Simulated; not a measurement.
# F2Ba2O2Pd, r2SCAN with spin-orbit coupling: a self-consistent calculation at fixed positions

Program: an electronic-structure code (development build), plane waves with its own PAW datasets. The cell is strained, with displaced atoms. It was generated, and needn't be a real material.

## Input

Lengths are in Å, energies in eV and positions fractional. Keys for the starting density, mixing and convergence are left out.

```yaml
crystal:
  lattice:
    - [0.039026, 4.186528, 0.007822]
    - [3.898417, 0.039026, -0.03033]
    - [2.020174, 2.099508, -6.856319]
  atoms:
    - { symbol: F, position: [0.706461, 0.250063, 0.490765] }
    - { symbol: F, position: [0.206984, 0.723726, 0.501012] }
    - { symbol: Ba, position: [0.375721, 0.356136, 0.268623] }
    - { symbol: Ba, position: [0.660829, 0.666324, 0.710073] }
    - { symbol: O, position: [0.503934, 0.044867, 0.943892] }
    - { symbol: O, position: [0.913611, 0.431916, 0.041808] }
    - { symbol: Pd, position: [0.075771, 0.995693, 0.993349], spin: 1, spin_axis: [0.27117, 0.28182, -0.92035] }
kpoints:
  mp_grid: { grid: [5, 5, 3], shift: [0.0, 0.5, 0.5] }
magnetization:
  noncollinear: true
  spin_orbit: true
scf:
  occupations: { method: fermi_dirac }
hamiltonian:
  pseudopotentials: { kind: paw_fr }
  xc: r2scan
basis:
  ecutwfc: 500
```

## Result

- Free energy: -21642.8616 eV per cell, -3091.8374 eV per atom (its zero depends on the PAW datasets)
- Energy extrapolated to zero smearing: -21642.8466 eV per cell
- Valence electrons: 64
- k-points at the start of the run: 75
- Spin: spinor wavefunctions, with every site's spin moment under 0.01 μB

Electrons near each atom are the smooth valence density's integral over a sphere (radii in Å: F 0.96, Ba 1.40, O 0.95, Pd 1.40). The spheres may overlap, only waves up to 11 Å⁻¹ are summed, and the values aren't ionic charges.

| Atom | Electrons |
|---|---|
| F 1 | 6.79 |
| F 2 | 6.78 |
| Ba 3 | 7.50 |
| Ba 4 | 7.52 |
| O 5 | 5.84 |
| O 6 | 5.70 |
| Pd 7 | 18.02 |

Long-wave Fourier components of the smooth valence density, as the integral over the cell of the density times exp(-iG·r), in electrons:

| h k l | d, Å | Re | Im |
|---|---|---|---|
| 0 0 1 | 6.844 | 11.0 | 0.65 |
| 1 0 0 | 4.008 | 4.95 | -2.73 |
| 1 0 1 | 3.998 | 6.07 | -5.69 |
| 0 1 1 | 3.764 | 7.02 | 0.57 |
| 0 1 0 | 3.733 | 7.08 | -2.88 |
| 0 0 2 | 3.422 | 24.2 | 1.31 |
| 1 0 -1 | 3.091 | 15.3 | -2.00 |
| 1 0 2 | 3.078 | 17.4 | -7.42 |
| 0 1 2 | 2.986 | 16.6 | 3.93 |
| 0 1 -1 | 2.941 | 18.9 | -6.42 |
| 1 1 1 | 2.880 | -1.16 | -12.3 |
| 1 -1 0 | 2.825 | -3.20 | -9.30 |
| 1 1 2 | 2.663 | 11.4 | -3.04 |
| 1 1 0 | 2.647 | 11.2 | -2.84 |

This state isn't known to be the ground state.
